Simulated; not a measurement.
# Tl2Gd4, PBE: a self-consistent calculation at fixed positions

Program: an electronic-structure code (development build), plane waves with its own PAW datasets. The cell matches entry 1522647 of the Crystallography Open Database, at 0.970 times its volume per atom.

## Input

Lengths are in Å, energies in eV and positions fractional. Keys for the starting density, mixing and convergence are left out.

```yaml
crystal:
  lattice:
    - [5.3440621, 0.0, 0.0]
    - [-2.67203105, 4.62809239, 0.0]
    - [0.0, 0.0, 6.66646754]
  atoms:
    - { symbol: Tl, position: [0.3333, 0.6667, 0.25] }
    - { symbol: Tl, position: [0.6666, 0.3333, 0.75] }
    - { symbol: Gd, position: [0.3333, 0.6667, 0.75], spin: 7.0 }
    - { symbol: Gd, position: [0.6666, 0.3333, 0.25], spin: 7.0 }
    - { symbol: Gd, position: [0.0, 0.0, 0.0], spin: 7.0 }
    - { symbol: Gd, position: [0.0, 0.0, 0.5], spin: 7.0 }
kpoints:
  mp_grid: { grid: [4, 4, 3], shift: [0.0, 0.0, 0.0] }
magnetization:
  spin_polarized: true
scf:
  occupations: { method: fermi_dirac }
hamiltonian:
  pseudopotentials: { kind: paw }
  xc: pbe
basis:
  ecutwfc: 420
```

## Result

- Free energy: -60219.0250 eV per cell, -10036.5042 eV per atom (its zero depends on the PAW datasets)
- Energy extrapolated to zero smearing: -60218.9096 eV per cell
- Valence electrons: 98
- k-points at the start of the run: 14
- Spin: collinear
- Total spin moment of the cell: about 30.0 μB

Electrons near each atom are the smooth valence density's integral over a sphere (radii in Å: Tl 1.40, Gd 1.40). The spheres may overlap, only waves up to 11 Å⁻¹ are summed, and the values aren't ionic charges. The spin moments are the program's own, from other spheres that don't overlap.

| Atom | Electrons | Spin moment, μB |
|---|---|---|
| Tl 1 | 11.48 | -0.04 |
| Tl 2 | 11.48 | -0.04 |
| Gd 3 | 15.77 | 7.11 |
| Gd 4 | 15.77 | 7.11 |
| Gd 5 | 15.77 | 7.32 |
| Gd 6 | 15.77 | 7.32 |

Long-wave Fourier components of the smooth valence density, as its integral over the cell times exp(-iG·r), in electrons:

| h k l | d, Å | Re | Im |
|---|---|---|---|
| 1 0 0 | 4.628 | 3.98 | -0.01 |
| 1 -1 0 | 4.628 | 3.98 | -0.01 |
| 0 1 0 | 4.628 | 3.99 | 0.00 |
| 1 0 1 | 3.802 | 6.46 | 0.00 |
| 1 0 -1 | 3.802 | -6.46 | 0.00 |
| 1 -1 1 | 3.802 | -6.46 | 0.00 |
| 1 -1 -1 | 3.802 | 6.46 | 0.00 |
| 0 1 1 | 3.802 | -6.46 | 0.00 |
| 0 1 -1 | 3.802 | 6.46 | 0.00 |
| 0 0 2 | 3.333 | -15.5 | 0.00 |
| 1 0 2 | 2.705 | 34.3 | 0.00 |
| 1 0 -2 | 2.705 | 34.3 | 0.00 |
| 1 -1 2 | 2.705 | 34.3 | 0.00 |
| 1 -1 -2 | 2.705 | 34.3 | 0.00 |

This state isn't known to be the ground state.
